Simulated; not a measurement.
# CuO2Ca2Be2, r2SCAN: a self-consistent calculation at fixed positions

Program: an electronic-structure code (development build), plane waves with its own PAW datasets. The cell is a known structure type with other elements put in, at an estimated volume. It was generated, and needn't be a real material.

## Input

Lengths are in Å, energies in eV and positions fractional. Keys for the starting density, mixing and convergence are left out.

```yaml
crystal:
  lattice:
    - [0.0, 3.35992711, 0.0]
    - [3.35992711, 0.0, 0.0]
    - [1.67996405, 1.67996405, -7.48461776]
  atoms:
    - { symbol: Cu, position: [0.0, 0.0, 0.0] }
    - { symbol: O, position: [0.5, 0.0, 0.0] }
    - { symbol: O, position: [0.0, 0.5, 0.0] }
    - { symbol: Ca, position: [0.4097, 0.4097, 0.1806] }
    - { symbol: Ca, position: [0.5903, 0.5903, 0.8194] }
    - { symbol: Be, position: [0.1707, 0.1707, 0.6586] }
    - { symbol: Be, position: [0.8293, 0.8293, 0.3414] }
kpoints:
  mp_grid: { grid: [6, 6, 3], shift: [0.0, 0.0, 0.0] }
magnetization:
  spin_polarized: false
scf:
  occupations: { method: fermi_dirac }
  lower_state_search: "off"
hamiltonian:
  pseudopotentials: { kind: paw }
  xc: r2scan
basis:
  ecutwfc: 500
```

## Result

- Free energy: -11591.6086 eV per cell, -1655.9441 eV per atom (its zero depends on the PAW datasets)
- Energy extrapolated to zero smearing: -11591.5523 eV per cell
- Valence electrons: 55
- k-points at the start of the run: 34
- Spin: not polarised

Electrons near each atom are the smooth valence density's integral over a sphere (radii in Å: Cu 1.40, O 0.95, Ca 1.40, Be 1.31). The spheres may overlap, only waves up to 11 Å⁻¹ are summed, and the values aren't ionic charges.

| Atom | Electrons |
|---|---|
| Cu 1 | 22.14 |
| O 2 | 6.16 |
| O 3 | 6.16 |
| Ca 4 | 9.26 |
| Ca 5 | 9.26 |
| Be 6 | 1.52 |
| Be 7 | 1.52 |

Long-wave Fourier components of the smooth valence density, as its integral over the cell times exp(-iG·r), in electrons:

| h k l | d, Å | Re | Im |
|---|---|---|---|
| 0 0 1 | 7.485 | 35.2 | 0.00 |
| 0 0 2 | 3.742 | 16.4 | 0.00 |
| 0 1 1 | 3.278 | 5.35 | 0.00 |
| 1 0 1 | 3.278 | 5.35 | 0.00 |
| 0 1 0 | 3.278 | 5.35 | 0.00 |
| 1 0 0 | 3.278 | 5.35 | 0.00 |
| 0 1 2 | 2.787 | 14.5 | 0.00 |
| 0 1 -1 | 2.787 | 14.5 | 0.00 |
| 1 0 2 | 2.787 | 14.5 | 0.00 |
| 1 0 -1 | 2.787 | 14.5 | 0.00 |
| 0 0 3 | 2.495 | 12.2 | 0.00 |
| 1 1 1 | 2.376 | 14.5 | 0.00 |
| 1 -1 0 | 2.376 | 14.5 | 0.00 |
| 1 1 0 | 2.264 | 8.87 | 0.00 |

This state isn't known to be the ground state.
